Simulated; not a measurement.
# SnLiMgPd, r2SCAN with spin-orbit coupling: a self-consistent calculation at fixed positions

Program: an electronic-structure code (development build), plane waves with its own PAW datasets. The cell matches entry 7221473 of the Crystallography Open Database, at 1.040 times its volume per atom.

## Input

Lengths are in Å, energies in eV and positions fractional. Keys for the starting density, mixing and convergence are left out.

```yaml
crystal:
  lattice:
    - [0.0, 3.25253, 3.25253]
    - [3.25253, 0.0, 3.25253]
    - [3.25253, 3.25253, 0.0]
  atoms:
    - { symbol: Sn, position: [0.0, 0.0, 0.0] }
    - { symbol: Li, position: [0.75, 0.75, 0.75] }
    - { symbol: Mg, position: [0.5, 0.5, 0.5] }
    - { symbol: Pd, position: [0.25, 0.25, 0.25], spin: 1, spin_axis: [0.70711, 0.70711, 0.0] }
kpoints:
  mp_grid: { grid: [5, 5, 5], shift: [0.0, 0.0, 0.0] }
magnetization:
  noncollinear: true
  spin_orbit: true
scf:
  occupations: { method: fermi_dirac }
hamiltonian:
  pseudopotentials: { kind: paw_fr }
  xc: r2scan
basis:
  ecutwfc: 500
```

## Result

- Free energy: -15140.7915 eV per cell, -3785.1979 eV per atom (its zero depends on the PAW datasets)
- Energy extrapolated to zero smearing: -15140.7773 eV per cell
- Valence electrons: 45
- k-points at the start of the run: 45
- Spin: spinor wavefunctions, with every site's spin moment under 0.01 μB

Electrons near each atom are the smooth valence density's integral over a sphere (radii in Å: Sn 1.40, Li 1.40, Mg 1.40, Pd 1.40). The spheres may overlap, only waves up to 11 Å⁻¹ are summed, and the values aren't ionic charges.

| Atom | Electrons |
|---|---|
| Sn 1 | 12.34 |
| Li 2 | 2.80 |
| Mg 3 | 8.93 |
| Pd 4 | 17.39 |

Long-wave Fourier components of the smooth valence density, as its integral over the cell times exp(-iG·r), in electrons:

| h k l | d, Å | Re | Im |
|---|---|---|---|
| 0 1 0 | 3.756 | 1.92 | -11.5 |
| 1 0 0 | 3.756 | 1.92 | -11.5 |
| 1 1 1 | 3.756 | 1.92 | 11.5 |
| 0 0 1 | 3.756 | 1.92 | -11.5 |
| 0 1 1 | 3.252 | 1.70 | 0.00 |
| 1 0 1 | 3.252 | 1.70 | 0.00 |
| 1 1 0 | 3.252 | 1.70 | 0.00 |
| 1 1 2 | 2.300 | 22.9 | 0.00 |
| 1 -1 0 | 2.300 | 22.9 | 0.00 |
| 0 1 -1 | 2.300 | 22.9 | 0.00 |
| 1 0 -1 | 2.300 | 22.9 | 0.00 |
| 1 2 1 | 2.300 | 22.9 | 0.00 |
| 2 1 1 | 2.300 | 22.9 | 0.00 |
| 0 1 2 | 1.961 | -0.63 | 5.65 |

This state isn't known to be the ground state.
